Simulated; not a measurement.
# La2ZnMgO6, a composed functional: a self-consistent calculation at fixed positions

Program: an electronic-structure code (development build), plane waves with its own PAW datasets. The cell is a known structure type with other elements put in, at an estimated volume. It was generated, and needn't be a real material.

## Input

Lengths are in Å, energies in eV and positions fractional. Keys for the starting density, mixing and convergence are left out.

```yaml
crystal:
  lattice:
    - [2.749313, 1.587315, 4.431988]
    - [-2.749313, 1.587315, 4.431988]
    - [0.0, -3.17463, 4.431988]
  atoms:
    - { symbol: La, position: [0.752, 0.752, 0.752] }
    - { symbol: Zn, position: [0.503, 0.503, 0.503] }
    - { symbol: Mg, position: [0.0, 0.0, 0.0] }
    - { symbol: O, position: [0.69, 0.255, 0.789] }
    - { symbol: O, position: [0.789, 0.69, 0.255] }
    - { symbol: O, position: [0.255, 0.789, 0.69] }
    - { symbol: O, position: [0.208, 0.324, 0.735] }
    - { symbol: O, position: [0.735, 0.208, 0.324] }
    - { symbol: O, position: [0.324, 0.735, 0.208] }
    - { symbol: La, position: [0.248, 0.248, 0.248] }
kpoints:
  mp_grid: { grid: [2, 2, 2], shift: [0, 0, 0] }
magnetization:
  spin_polarized: false
scf:
  occupations: { method: cold, width: 0.0321 }
hamiltonian:
  pseudopotentials: { kind: paw }
  xc: { exchange: pbesol, correlation: pbesol, exx: { coeff: 0.173 } }
total_charge: -2
basis:
  ecutwfc: 420
```

## Result

The hybrid ran on the mesh above. Its free energy and density were then corrected to a 4×4×4 mesh, by adding the change that a PBEsol run showed between the two meshes.

- Free energy: -20922.9902 eV per cell, -2092.2990 eV per atom (its zero depends on the PAW datasets)
- Valence electrons: 82
- k-points at the start of the run: 4
- Spin: not polarised

Electrons near each atom are the smooth valence density's integral over a sphere (radii in Å: La 1.40, Zn 1.40, Mg 1.40, O 0.95). The spheres may overlap, only waves up to 11 Å⁻¹ are summed, and the values aren't ionic charges.

| Atom | Electrons |
|---|---|
| La 1 | 8.29 |
| Zn 2 | 13.86 |
| Mg 3 | 10.12 |
| O 4 | 5.81 |
| O 5 | 5.81 |
| O 6 | 5.81 |
| O 7 | 5.81 |
| O 8 | 5.81 |
| O 9 | 5.81 |
| La 10 | 8.25 |

Long-wave Fourier components of the smooth valence density, as its integral over the cell times exp(-iG·r), in electrons:

| h k l | d, Å | Re | Im |
|---|---|---|---|
| 1 0 0 | 4.483 | -3.89 | 0.41 |
| 0 0 1 | 4.483 | -3.89 | 0.41 |
| 0 1 0 | 4.483 | -3.89 | 0.41 |
| 1 1 1 | 4.432 | -5.52 | 0.56 |
| 0 1 1 | 3.871 | 15.3 | 0.28 |
| 1 0 1 | 3.871 | 15.3 | 0.28 |
| 1 1 0 | 3.871 | 15.3 | 0.28 |
| 1 0 -1 | 2.749 | 12.4 | -0.75 |
| 0 1 -1 | 2.749 | 12.4 | 0.75 |
| 1 -1 0 | 2.749 | 12.4 | 0.75 |
| 1 1 2 | 2.726 | 14.3 | -0.07 |
| 1 2 1 | 2.726 | 14.3 | -0.07 |
| 2 1 1 | 2.726 | 14.3 | -0.07 |
| 1 1 -1 | 2.344 | 0.01 | -0.49 |

This state isn't known to be the ground state.
